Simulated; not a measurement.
# Ti6Sb2, PBE: a self-consistent calculation at fixed positions

Program: an electronic-structure code (development build), plane waves with its own PAW datasets. The cell is a known structure type with other elements put in, then strained and with its atoms displaced. It was generated, and needn't be a real material.

## Input

Lengths are in Å, energies in eV and positions fractional. Keys for the starting density, mixing and convergence are left out.

```yaml
crystal:
  lattice:
    - [5.237116, -0.047116, 0.108445]
    - [-0.047116, 4.999389, -0.171123]
    - [0.108445, -0.171123, 5.30799]
  atoms:
    - { symbol: Ti, position: [0.249602, 0.0007, 0.477728] }
    - { symbol: Ti, position: [0.511201, 0.754097, 0.976207] }
    - { symbol: Ti, position: [0.725157, 0.007553, 0.487775] }
    - { symbol: Ti, position: [0.493981, 0.267761, 0.988532] }
    - { symbol: Ti, position: [0.010057, 0.521591, 0.73722] }
    - { symbol: Ti, position: [0.997939, 0.468084, 0.230761] }
    - { symbol: Sb, position: [0.988588, 0.960504, 0.983113] }
    - { symbol: Sb, position: [0.512698, 0.49256, 0.505942] }
kpoints:
  mp_grid: { grid: [4, 4, 4], shift: [0.0, 0.0, 0.5] }
magnetization:
  spin_polarized: false
scf:
  occupations: { method: fermi_dirac }
  lower_state_search: "off"
hamiltonian:
  pseudopotentials: { kind: paw }
  xc: pbe
basis:
  ecutwfc: 420
```

## Result

- Free energy: -27969.0805 eV per cell, -3496.1351 eV per atom (its zero depends on the PAW datasets)
- Energy extrapolated to zero smearing: -27968.8787 eV per cell
- Valence electrons: 102
- k-points at the start of the run: 32
- Spin: not polarised

Electrons near each atom are the smooth valence density's integral over a sphere (radii in Å: Ti 1.40, Sb 1.40). The spheres may overlap, only waves up to 11 Å⁻¹ are summed, and the values aren't ionic charges.

| Atom | Electrons |
|---|---|
| Ti 1 | 11.00 |
| Ti 2 | 11.14 |
| Ti 3 | 11.06 |
| Ti 4 | 11.06 |
| Ti 5 | 11.11 |
| Ti 6 | 10.98 |
| Sb 7 | 13.47 |
| Sb 8 | 13.47 |

Long-wave Fourier components of the smooth valence density, as its integral over the cell times exp(-iG·r), in electrons:

| h k l | d, Å | Re | Im |
|---|---|---|---|
| 0 0 1 | 5.296 | 0.34 | 1.88 |
| 1 0 0 | 5.233 | -1.51 | 1.58 |
| 0 1 0 | 4.991 | -0.93 | 1.33 |
| 1 0 1 | 3.800 | 5.36 | -0.79 |
| 0 1 -1 | 3.758 | 6.22 | 4.57 |
| 1 0 -1 | 3.650 | 5.34 | 1.33 |
| 1 -1 0 | 3.642 | 3.52 | -2.24 |
| 1 1 0 | 3.583 | 2.27 | 2.74 |
| 0 1 1 | 3.518 | -1.51 | 1.75 |
| 1 -1 1 | 3.113 | 3.66 | 1.28 |
| 1 1 -1 | 2.995 | 3.08 | 1.66 |
| 1 1 1 | 2.941 | -3.28 | 3.96 |
| 1 -1 -1 | 2.900 | 1.35 | -1.41 |
| 0 0 2 | 2.648 | 28.7 | 4.26 |

This state isn't known to be the ground state.
